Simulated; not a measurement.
# Cu2Te4Ga, r2SCAN +U: a self-consistent calculation at fixed positions

Program: an electronic-structure code (development build), plane waves with its own PAW datasets. The cell is a crystal's, with a point defect. It was generated, and needn't be a real material.

## Input

Lengths are in Å, energies in eV and positions fractional. Keys for the starting density, mixing and convergence are left out.

```yaml
crystal:
  lattice:
    - [0.063547, 5.779746, 0.091034]
    - [5.784123, 0.063547, 0.032381]
    - [2.891665, 2.831205, -5.97286]
  atoms:
    - { symbol: Cu, position: [0.994877, 0.987777, 0.001209] }
    - { symbol: Cu, position: [0.750275, 0.249077, 0.491296] }
    - { symbol: Te, position: [0.387544, 0.376041, 0.758474] }
    - { symbol: Te, position: [0.619453, 0.133899, 0.255022] }
    - { symbol: Te, position: [0.877467, 0.879446, 0.749491] }
    - { symbol: Te, position: [0.135123, 0.638337, 0.23915] }
    - { symbol: Ga, position: [0.49815, 0.504683, 0.99598] }
kpoints:
  mp_grid: { grid: [4, 4, 3], shift: [0.0, 0.5, 0.5] }
magnetization:
  spin_polarized: false
scf:
  occupations: { method: fermi_dirac, width: 0.0408 }
  lower_state_search: "off"
hamiltonian:
  pseudopotentials: { kind: paw }
  xc: r2scan
  hubbard:
    projectors: all-electron-ortho-atomic
    sites: [{ species: Ga, l: d, u_eff: 8.22 }]
basis:
  ecutwfc: 500
```

## Result

- Free energy: -45032.2238 eV per cell, -6433.1748 eV per atom (its zero depends on the PAW datasets)
- Energy extrapolated to zero smearing: -45032.2107 eV per cell
- Valence electrons: 115
- k-points at the start of the run: 24
- Spin: not polarised

Electrons near each atom are the smooth valence density's integral over a sphere (radii in Å: Cu 1.40, Te 1.40, Ga 1.40). The spheres may overlap, only waves up to 11 Å⁻¹ are summed, and the values aren't ionic charges.

| Atom | Electrons |
|---|---|
| Cu 1 | 18.63 |
| Cu 2 | 18.63 |
| Te 3 | 14.18 |
| Te 4 | 14.18 |
| Te 5 | 14.16 |
| Te 6 | 14.17 |
| Ga 7 | 12.36 |

Eigenvalues of the Hubbard occupation matrices (for one spin):

- Ga 7 3d: 1.00 1.00 1.00 1.00 1.00

Long-wave Fourier components of the smooth valence density, as its integral over the cell times exp(-iG·r), in electrons:

| h k l | d, Å | Re | Im |
|---|---|---|---|
| 0 0 1 | 6.032 | 12.8 | -0.80 |
| 1 0 0 | 5.273 | 4.52 | 17.3 |
| 0 1 0 | 5.236 | 6.51 | -15.5 |
| 0 1 1 | 5.194 | 3.94 | 18.7 |
| 1 0 1 | 5.149 | 5.75 | -18.1 |
| 1 1 1 | 4.132 | 10.4 | 1.33 |
| 1 -1 0 | 4.043 | 10.3 | -2.16 |
| 1 1 0 | 3.457 | 43.6 | 43.3 |
| 1 -1 -1 | 3.381 | 40.8 | -42.5 |
| 1 1 2 | 3.363 | 36.6 | -37.3 |
| 1 0 -1 | 3.349 | 6.24 | -15.8 |
| 1 -1 1 | 3.337 | 39.5 | 41.2 |
| 0 1 -1 | 3.318 | 4.97 | 17.4 |
| 0 1 2 | 3.286 | 9.25 | -13.7 |

This state isn't known to be the ground state.
